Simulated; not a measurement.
# Br7O8Sc8, BLYP: a self-consistent calculation at fixed positions

Program: an electronic-structure code (development build), plane waves with its own PAW datasets. The cell is a crystal's, with a point defect. It was generated, and needn't be a real material.

## Input

Lengths are in Å, energies in eV and positions fractional. Keys for the starting density, mixing and convergence are left out.

```yaml
crystal:
  lattice:
    - [7.17965, 3.828531, 0.06092]
    - [-0.191561, 8.001061, 0.049735]
    - [0.04417, 0.054712, 8.842533]
  atoms:
    - { symbol: Br, position: [0.126493, 0.519959, 0.176576] }
    - { symbol: Br, position: [0.628161, 0.308687, 0.164117] }
    - { symbol: Br, position: [0.60392, 0.82427, 0.16165] }
    - { symbol: Br, position: [0.365003, 0.193652, 0.838257] }
    - { symbol: Br, position: [0.343072, 0.653023, 0.853246] }
    - { symbol: Br, position: [0.890531, 0.45822, 0.855111] }
    - { symbol: Br, position: [0.861534, 0.925293, 0.849336] }
    - { symbol: O, position: [0.353549, 0.181269, 0.48493] }
    - { symbol: O, position: [0.368908, 0.714104, 0.47408] }
    - { symbol: O, position: [0.895448, 0.410964, 0.474709] }
    - { symbol: O, position: [0.902507, 0.941848, 0.465453] }
    - { symbol: O, position: [0.110808, 0.042188, 0.531345] }
    - { symbol: O, position: [0.103981, 0.563874, 0.559593] }
    - { symbol: O, position: [0.651767, 0.328206, 0.530912] }
    - { symbol: O, position: [0.639633, 0.808887, 0.51635] }
    - { symbol: Sc, position: [0.365978, 0.417709, 0.363263] }
    - { symbol: Sc, position: [0.367737, 0.945496, 0.435508] }
    - { symbol: Sc, position: [0.902066, 0.173848, 0.402918] }
    - { symbol: Sc, position: [0.901193, 0.684841, 0.362617] }
    - { symbol: Sc, position: [0.15085, 0.292885, 0.603705] }
    - { symbol: Sc, position: [0.106714, 0.822898, 0.610082] }
    - { symbol: Sc, position: [0.630127, 0.08029, 0.605212] }
    - { symbol: Sc, position: [0.595082, 0.596574, 0.623903] }
kpoints:
  mp_grid: { grid: [3, 3, 2], shift: [0.0, 0.5, 0.5] }
magnetization:
  spin_polarized: false
scf:
  occupations: { method: fermi_dirac }
  lower_state_search: "off"
hamiltonian:
  pseudopotentials: { kind: paw }
  xc: blyp
basis:
  ecutwfc: 420
```

## Result

- Free energy: -41292.0158 eV per cell, -1795.3050 eV per atom (its zero depends on the PAW datasets)
- Energy extrapolated to zero smearing: -41291.9040 eV per cell
- Valence electrons: 185
- k-points at the start of the run: 9
- Spin: not polarised

Electrons near each atom are the smooth valence density's integral over a sphere (radii in Å: Br 1.40, O 0.95, Sc 1.40). The spheres may overlap, only waves up to 11 Å⁻¹ are summed, and the values aren't ionic charges.

| Atom | Electrons |
|---|---|
| Br 1 | 6.27 |
| Br 2 | 6.10 |
| Br 3 | 6.06 |
| Br 4 | 6.11 |
| Br 5 | 6.09 |
| Br 6 | 6.07 |
| Br 7 | 6.08 |
| O 8 | 5.89 |
| O 9 | 5.75 |
| O 10 | 5.67 |
| O 11 | 5.80 |
| O 12 | 5.88 |
| O 13 | 5.66 |
| O 14 | 5.65 |
| O 15 | 5.69 |
| Sc 16 | 9.55 |
| Sc 17 | 10.48 |
| Sc 18 | 10.31 |
| Sc 19 | 9.55 |
| Sc 20 | 10.26 |
| Sc 21 | 10.13 |
| Sc 22 | 9.49 |
| Sc 23 | 9.55 |

Long-wave Fourier components of the smooth valence density, as the integral over the cell of the density times exp(-iG·r), in electrons:

| h k l | d, Å | Re | Im |
|---|---|---|---|
| 0 0 1 | 8.842 | -82.7 | 6.46 |
| 1 0 0 | 7.269 | 1.72 | -1.70 |
| 0 1 0 | 7.150 | -2.71 | 0.39 |
| 1 1 0 | 6.868 | -4.57 | 6.65 |
| 1 0 1 | 5.644 | -1.54 | 7.05 |
| 1 0 -1 | 5.587 | -10.2 | 4.59 |
| 0 1 1 | 5.577 | -11.2 | 7.67 |
| 0 1 -1 | 5.543 | -9.84 | -3.10 |
| 1 1 1 | 5.466 | 1.52 | 10.2 |
| 1 1 -1 | 5.383 | -7.34 | 4.25 |
| 0 0 2 | 4.421 | 38.2 | 1.57 |
| 1 -1 0 | 4.234 | -0.44 | 2.71 |
| 2 1 0 | 4.059 | 1.78 | 10.6 |
| 1 2 0 | 3.997 | 5.14 | 3.67 |

This state isn't known to be the ground state.
